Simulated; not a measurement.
# VNa11Cl12, r2SCAN: a self-consistent calculation at fixed positions

Program: an electronic-structure code (development build), plane waves with its own PAW datasets. The cell is a crystal's, with a point defect. It was generated, and needn't be a real material.

## Input

Lengths are in Å, energies in eV and positions fractional. Keys for the starting density, mixing and convergence are left out.

```yaml
crystal:
  lattice:
    - [0.0, 5.69799945, 5.69799945]
    - [5.69799945, 0.0, 5.69799945]
    - [8.54699917, 8.54699917, 0.0]
  atoms:
    - { symbol: V, position: [0.0, 0.0, 0.0], spin: 3.0 }
    - { symbol: Na, position: [0.0, 0.0, 0.333333333] }
    - { symbol: Na, position: [0.0, 0.0, 0.666666667] }
    - { symbol: Na, position: [0.0, 0.5, 0.0] }
    - { symbol: Na, position: [0.0, 0.5, 0.333333333] }
    - { symbol: Na, position: [0.0, 0.5, 0.666666667] }
    - { symbol: Na, position: [0.5, 0.0, 0.0] }
    - { symbol: Na, position: [0.5, 0.0, 0.333333333] }
    - { symbol: Na, position: [0.5, 0.0, 0.666666667] }
    - { symbol: Na, position: [0.5, 0.5, 0.0] }
    - { symbol: Na, position: [0.5, 0.5, 0.333333333] }
    - { symbol: Na, position: [0.5, 0.5, 0.666666667] }
    - { symbol: Cl, position: [0.25, 0.25, 0.166666667] }
    - { symbol: Cl, position: [0.25, 0.25, 0.5] }
    - { symbol: Cl, position: [0.25, 0.25, 0.833333333] }
    - { symbol: Cl, position: [0.25, 0.75, 0.166666667] }
    - { symbol: Cl, position: [0.25, 0.75, 0.5] }
    - { symbol: Cl, position: [0.25, 0.75, 0.833333333] }
    - { symbol: Cl, position: [0.75, 0.25, 0.166666667] }
    - { symbol: Cl, position: [0.75, 0.25, 0.5] }
    - { symbol: Cl, position: [0.75, 0.25, 0.833333333] }
    - { symbol: Cl, position: [0.75, 0.75, 0.166666667] }
    - { symbol: Cl, position: [0.75, 0.75, 0.5] }
    - { symbol: Cl, position: [0.75, 0.75, 0.833333333] }
kpoints:
  mp_grid: { grid: [3, 3, 2], shift: [0.0, 0.0, 0.5] }
magnetization:
  spin_polarized: true
scf:
  occupations: { method: fermi_dirac }
hamiltonian:
  pseudopotentials: { kind: paw }
  xc: r2scan
basis:
  ecutwfc: 500
total_charge: 1
```

## Result

- Free energy: -32345.6354 eV per cell, -1347.7348 eV per atom (its zero depends on the PAW datasets)
- Energy extrapolated to zero smearing: -32345.6354 eV per cell
- Valence electrons: 195
- k-points at the start of the run: 6
- Spin: collinear
- Total spin moment of the cell: about 3.0 μB

Electrons near each atom are the smooth valence density's integral over a sphere (radii in Å: V 1.40, Na 1.40, Cl 1.28). The spheres may overlap, only waves up to 11 Å⁻¹ are summed, and the values aren't ionic charges. The spin moments are the program's own, from other spheres that don't overlap.

| Atom | Electrons | Spin moment, μB |
|---|---|---|
| V 1 | 11.36 | 2.75 |
| Na 2 | 8.22 | 0.00 |
| Na 3 | 8.22 | 0.00 |
| Na 4 | 8.22 | 0.00 |
| Na 5 | 8.22 | 0.00 |
| Na 6 | 8.22 | 0.00 |
| Na 7 | 8.22 | 0.00 |
| Na 8 | 8.22 | 0.00 |
| Na 9 | 8.22 | 0.00 |
| Na 10 | 8.22 | 0.00 |
| Na 11 | 8.21 | 0.00 |
| Na 12 | 8.21 | 0.00 |
| Cl 13 | 6.24 | 0.00 |
| Cl 14 | 6.24 | 0.00 |
| Cl 15 | 6.22 | -0.01 |
| Cl 16 | 6.22 | -0.01 |
| Cl 17 | 6.24 | 0.00 |
| Cl 18 | 6.22 | -0.01 |
| Cl 19 | 6.22 | -0.01 |
| Cl 20 | 6.24 | 0.00 |
| Cl 21 | 6.22 | -0.01 |
| Cl 22 | 6.22 | -0.01 |
| Cl 23 | 6.24 | 0.00 |
| Cl 24 | 6.24 | 0.00 |

Long-wave Fourier components of the smooth valence density, as its integral over the cell times exp(-iG·r), in electrons:

| h k l | d, Å | Re | Im |
|---|---|---|---|
| 0 0 1 | 9.869 | 3.41 | 0.00 |
| 1 1 1 | 6.979 | 3.24 | 0.00 |
| 0 1 0 | 6.580 | 3.25 | 0.00 |
| 1 0 0 | 6.580 | 3.25 | 0.00 |
| 0 1 1 | 6.580 | 3.09 | 0.00 |
| 1 0 1 | 6.580 | 3.09 | 0.00 |
| 1 1 0 | 5.698 | 2.82 | 0.00 |
| 1 1 2 | 5.698 | 3.12 | 0.00 |
| 0 0 2 | 4.935 | 3.10 | 0.00 |
| 0 1 -1 | 4.787 | 2.82 | 0.00 |
| 1 0 -1 | 4.787 | 2.82 | 0.00 |
| 0 1 2 | 4.787 | 2.53 | 0.00 |
| 1 0 2 | 4.787 | 2.53 | 0.00 |
| 1 -1 0 | 4.029 | 2.40 | 0.00 |

This state isn't known to be the ground state.
